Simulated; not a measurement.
# Ho2Sb2, r2SCAN: a self-consistent calculation at fixed positions

Program: an electronic-structure code (development build), plane waves with its own PAW datasets. The cell is a known structure type with other elements put in, at an estimated volume. It was generated, and needn't be a real material.

## Input

Lengths are in Å, energies in eV and positions fractional. Keys for the starting density, mixing and convergence are left out.

```yaml
crystal:
  lattice:
    - [6.15465837, 3.07732919, 3.07732919]
    - [3.07732919, 6.15465837, 3.07732919]
    - [3.07732919, 3.07732919, 6.15465837]
  atoms:
    - { symbol: Ho, position: [0.0, 0.0, 0.0], spin: 4.0 }
    - { symbol: Ho, position: [0.5, 0.5, 0.5], spin: -4.0 }
    - { symbol: Sb, position: [0.25, 0.25, 0.25] }
    - { symbol: Sb, position: [0.75, 0.75, 0.75] }
kpoints:
  mp_grid: { grid: [5, 5, 5], shift: [0.5, 0.5, 0.5] }
magnetization:
  spin_polarized: true
scf:
  occupations: { method: fermi_dirac }
hamiltonian:
  pseudopotentials: { kind: paw }
  xc: r2scan
basis:
  ecutwfc: 500
```

## Result

- Free energy: -35667.5587 eV per cell, -8916.8897 eV per atom (its zero depends on the PAW datasets)
- Energy extrapolated to zero smearing: -35667.5321 eV per cell
- Valence electrons: 72
- k-points at the start of the run: 63 (the crystal's symmetry wasn't imposed)
- Spin: collinear
- Total spin moment of the cell: about 0.0 μB

Electrons near each atom are the smooth valence density's integral over a sphere (radii in Å: Ho 1.40, Sb 1.40). The spheres may overlap, only waves up to 11 Å⁻¹ are summed, and the values aren't ionic charges. The spin moments are the program's own, from other spheres that don't overlap.

| Atom | Electrons | Spin moment, μB |
|---|---|---|
| Ho 1 | 18.74 | 3.91 |
| Ho 2 | 18.74 | -3.91 |
| Sb 3 | 13.38 | 0.00 |
| Sb 4 | 13.38 | 0.00 |

Long-wave Fourier components of the smooth valence density, as its integral over the cell times exp(-iG·r), in electrons:

| h k l | d, Å | Re | Im |
|---|---|---|---|
| 2 2 2 | 3.553 | 9.32 | 0.00 |
| 0 1 1 | 3.553 | 9.31 | 0.00 |
| 1 0 1 | 3.553 | 9.31 | 0.00 |
| 1 1 0 | 3.553 | 9.31 | 0.00 |
| 1 1 2 | 3.077 | 45.5 | 0.00 |
| 2 1 1 | 3.077 | 45.5 | 0.00 |
| 1 2 1 | 3.077 | 45.5 | 0.00 |
| 2 3 3 | 2.176 | 33.3 | 0.00 |
| 3 2 3 | 2.176 | 33.3 | 0.00 |
| 3 3 2 | 2.176 | 33.3 | 0.00 |
| 1 0 -1 | 2.176 | 33.3 | 0.00 |
| 0 1 -1 | 2.176 | 33.3 | 0.00 |
| 1 -1 0 | 2.176 | 33.3 | 0.00 |
| 3 3 4 | 1.856 | 6.48 | 0.00 |

This state isn't known to be the ground state. An open f shell has many self-consistent states, and a run often ends in a higher one.
